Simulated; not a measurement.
# LaGa2Si2, PBE: a self-consistent calculation at fixed positions

Program: an electronic-structure code (development build), plane waves with its own PAW datasets. The cell is a known structure type with other elements put in, at an estimated volume. It was generated, and needn't be a real material.

## Input

Lengths are in Å, energies in eV and positions fractional. Keys for the starting density, mixing and convergence are left out.

```yaml
crystal:
  lattice:
    - [0.0, 4.321394, 0.0]
    - [4.321394, 0.0, 0.0]
    - [2.160697, 2.160697, -5.229269]
  atoms:
    - { symbol: La, position: [0.0, 0.0, 0.0] }
    - { symbol: Ga, position: [0.75, 0.25, 0.5] }
    - { symbol: Ga, position: [0.25, 0.75, 0.5] }
    - { symbol: Si, position: [0.3745, 0.3745, 0.251] }
    - { symbol: Si, position: [0.6255, 0.6255, 0.749] }
kpoints:
  mp_grid: { grid: [5, 5, 4], shift: [0.5, 0.5, 0.5] }
magnetization:
  spin_polarized: false
scf:
  occupations: { method: fermi_dirac, width: 0.0824 }
  lower_state_search: "off"
hamiltonian:
  pseudopotentials: { kind: paw }
  xc: pbe
basis:
  ecutwfc: 420
```

## Result

- Free energy: -15089.2228 eV per cell, -3017.8446 eV per atom (its zero depends on the PAW datasets)
- Energy extrapolated to zero smearing: -15089.1923 eV per cell
- Valence electrons: 45
- k-points at the start of the run: 30
- Spin: not polarised

Electrons near each atom are the smooth valence density's integral over a sphere (radii in Å: La 1.40, Ga 1.40, Si 1.40). The spheres may overlap, only waves up to 11 Å⁻¹ are summed, and the values aren't ionic charges.

| Atom | Electrons |
|---|---|
| La 1 | 8.22 |
| Ga 2 | 12.23 |
| Ga 3 | 12.23 |
| Si 4 | 3.42 |
| Si 5 | 3.42 |

Long-wave Fourier components of the smooth valence density, as its integral over the cell times exp(-iG·r), in electrons:

| h k l | d, Å | Re | Im |
|---|---|---|---|
| 0 0 1 | 5.229 | -15.1 | 0.00 |
| 0 1 0 | 3.994 | 3.15 | 0.00 |
| 0 1 1 | 3.994 | 3.14 | 0.00 |
| 1 0 0 | 3.994 | 3.15 | 0.00 |
| 1 0 1 | 3.994 | 3.14 | 0.00 |
| 1 1 1 | 3.056 | -12.0 | 0.00 |
| 1 -1 0 | 3.056 | -12.0 | 0.00 |
| 0 1 2 | 2.713 | 4.39 | 0.00 |
| 0 1 -1 | 2.713 | 4.39 | 0.00 |
| 1 0 2 | 2.713 | 4.39 | 0.00 |
| 1 0 -1 | 2.713 | 4.39 | 0.00 |
| 1 1 0 | 2.638 | 19.9 | 0.00 |
| 1 1 2 | 2.638 | 19.9 | 0.00 |
| 1 -1 1 | 2.638 | 19.9 | 0.00 |

This state isn't known to be the ground state.
